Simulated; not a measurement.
# P3Ag3Ca3, r2SCAN: a self-consistent calculation at fixed positions

Program: an electronic-structure code (development build), plane waves with its own PAW datasets. The cell is strained, with displaced atoms. It was generated, and needn't be a real material.

## Input

Lengths are in Å, energies in eV and positions fractional. Keys for the starting density, mixing and convergence are left out.

```yaml
crystal:
  lattice:
    - [7.097412, -0.00968, -0.001381]
    - [-3.557089, 6.114463, 0.000175]
    - [-0.000818, -0.000353, 4.213296]
  atoms:
    - { symbol: P, position: [0.316315, 0.685363, 0.001513] }
    - { symbol: P, position: [0.676087, 0.313781, 0.989277] }
    - { symbol: Ag, position: [0.288976, 0.000673, 0.997034] }
    - { symbol: Ag, position: [0.759409, 0.788502, 0.996132] }
    - { symbol: Ag, position: [0.983649, 0.235027, 0.949115] }
    - { symbol: Ca, position: [0.605717, 0.997173, 0.467522] }
    - { symbol: Ca, position: [0.432868, 0.437846, 0.449652] }
    - { symbol: Ca, position: [0.972208, 0.581252, 0.497168] }
    - { symbol: P, position: [0.039495, 0.046754, 0.513066] }
kpoints:
  mp_grid: { grid: [3, 3, 4], shift: [0.0, 0.0, 0.0] }
magnetization:
  spin_polarized: false
scf:
  occupations: { method: fermi_dirac, width: 0.0939 }
  lower_state_search: "off"
hamiltonian:
  pseudopotentials: { kind: paw }
  xc: r2scan
basis:
  ecutwfc: 500
```

## Result

- Free energy: -30561.0904 eV per cell, -3395.6767 eV per atom (its zero depends on the PAW datasets)
- Energy extrapolated to zero smearing: -30561.0868 eV per cell
- Valence electrons: 102
- k-points at the start of the run: 19
- Spin: not polarised

Electrons near each atom are the smooth valence density's integral over a sphere (radii in Å: P 1.39, Ag 1.40, Ca 1.40). The spheres may overlap, only waves up to 11 Å⁻¹ are summed, and the values aren't ionic charges.

| Atom | Electrons |
|---|---|
| P 1 | 4.61 |
| P 2 | 4.62 |
| Ag 3 | 18.23 |
| Ag 4 | 18.08 |
| Ag 5 | 18.24 |
| Ca 6 | 8.54 |
| Ca 7 | 8.45 |
| Ca 8 | 8.46 |
| P 9 | 4.55 |

Long-wave Fourier components of the smooth valence density, as the integral over the cell of the density times exp(-iG·r), in electrons:

| h k l | d, Å | Re | Im |
|---|---|---|---|
| 1 -1 0 | 6.144 | 6.57 | 3.94 |
| 1 0 0 | 6.130 | 8.31 | 4.34 |
| 0 1 0 | 6.110 | 16.8 | -0.61 |
| 0 0 1 | 4.213 | 27.4 | 2.09 |
| 2 -1 0 | 3.549 | -16.9 | 20.4 |
| 1 -2 0 | 3.537 | -12.8 | -12.1 |
| 1 1 0 | 3.529 | -13.7 | -13.8 |
| 1 -1 -1 | 3.475 | 11.5 | 2.51 |
| 1 -1 1 | 3.474 | 5.05 | 1.41 |
| 1 0 -1 | 3.473 | 10.9 | -7.21 |
| 1 0 1 | 3.471 | 9.57 | 7.05 |
| 0 1 -1 | 3.469 | 15.4 | -1.37 |
| 0 1 1 | 3.468 | 22.6 | 1.64 |
| 2 -2 0 | 3.072 | -2.88 | 10.9 |

This state isn't known to be the ground state.
